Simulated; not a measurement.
# Br2Pt4Tl2, r2SCAN: a self-consistent calculation at fixed positions

Program: an electronic-structure code (development build), plane waves with its own PAW datasets. The cell is a known structure type with other elements put in, then strained and with its atoms displaced. It was generated, and needn't be a real material.

## Input

Lengths are in Å, energies in eV and positions fractional. Keys for the starting density, mixing and convergence are left out.

```yaml
crystal:
  lattice:
    - [4.492463, -0.044264, 0.050097]
    - [2.355114, -11.127596, 0.096237]
    - [-0.04856, 0.028052, -4.422454]
  atoms:
    - { symbol: Br, position: [0.182848, 0.626019, 0.752153] }
    - { symbol: Br, position: [0.83046, 0.36853, 0.249087] }
    - { symbol: Pt, position: [0.031267, 0.93513, 0.742285] }
    - { symbol: Pt, position: [0.974148, 0.070262, 0.259222] }
    - { symbol: Tl, position: [0.917532, 0.1529, 0.756189] }
    - { symbol: Tl, position: [0.064074, 0.843603, 0.218702] }
    - { symbol: Pt, position: [0.42001, 0.161392, 0.764098] }
    - { symbol: Pt, position: [0.565966, 0.842274, 0.251673] }
kpoints:
  mp_grid: { grid: [4, 2, 4], shift: [0.5, 0.0, 0.0] }
magnetization:
  spin_polarized: false
scf:
  occupations: { method: fermi_dirac }
  lower_state_search: "off"
hamiltonian:
  pseudopotentials: { kind: paw }
  xc: r2scan
basis:
  ecutwfc: 500
```

## Result

- Free energy: -78636.4465 eV per cell, -9829.5558 eV per atom (its zero depends on the PAW datasets)
- Energy extrapolated to zero smearing: -78636.3739 eV per cell
- Valence electrons: 112
- k-points at the start of the run: 16
- Spin: not polarised

Electrons near each atom are the smooth valence density's integral over a sphere (radii in Å: Br 1.40, Pt 1.40, Tl 1.40). The spheres may overlap, only waves up to 11 Å⁻¹ are summed, and the values aren't ionic charges.

| Atom | Electrons |
|---|---|
| Br 1 | 5.88 |
| Br 2 | 5.88 |
| Pt 3 | 17.34 |
| Pt 4 | 17.32 |
| Tl 5 | 12.44 |
| Tl 6 | 12.32 |
| Pt 7 | 17.33 |
| Pt 8 | 17.32 |

Long-wave Fourier components of the smooth valence density, as its integral over the cell times exp(-iG·r), in electrons:

| h k l | d, Å | Re | Im |
|---|---|---|---|
| 0 1 0 | 11.103 | 54.7 | -0.75 |
| 0 2 0 | 5.552 | -0.58 | -0.59 |
| 0 0 1 | 4.421 | 1.90 | 0.14 |
| 1 1 0 | 4.419 | 22.5 | -0.66 |
| 1 0 0 | 4.385 | 23.1 | -0.78 |
| 0 1 -1 | 4.125 | -19.6 | 0.10 |
| 0 1 1 | 4.090 | 20.2 | 0.20 |
| 1 2 0 | 3.873 | 13.9 | -0.88 |
| 1 -1 0 | 3.807 | 13.2 | 0.41 |
| 0 3 0 | 3.701 | -28.0 | 0.26 |
| 0 2 -1 | 3.480 | -27.7 | -0.50 |
| 0 2 1 | 3.438 | 23.5 | 0.80 |
| 1 3 0 | 3.189 | 24.1 | -1.49 |
| 1 1 -1 | 3.164 | 15.6 | 0.71 |

This state isn't known to be the ground state.
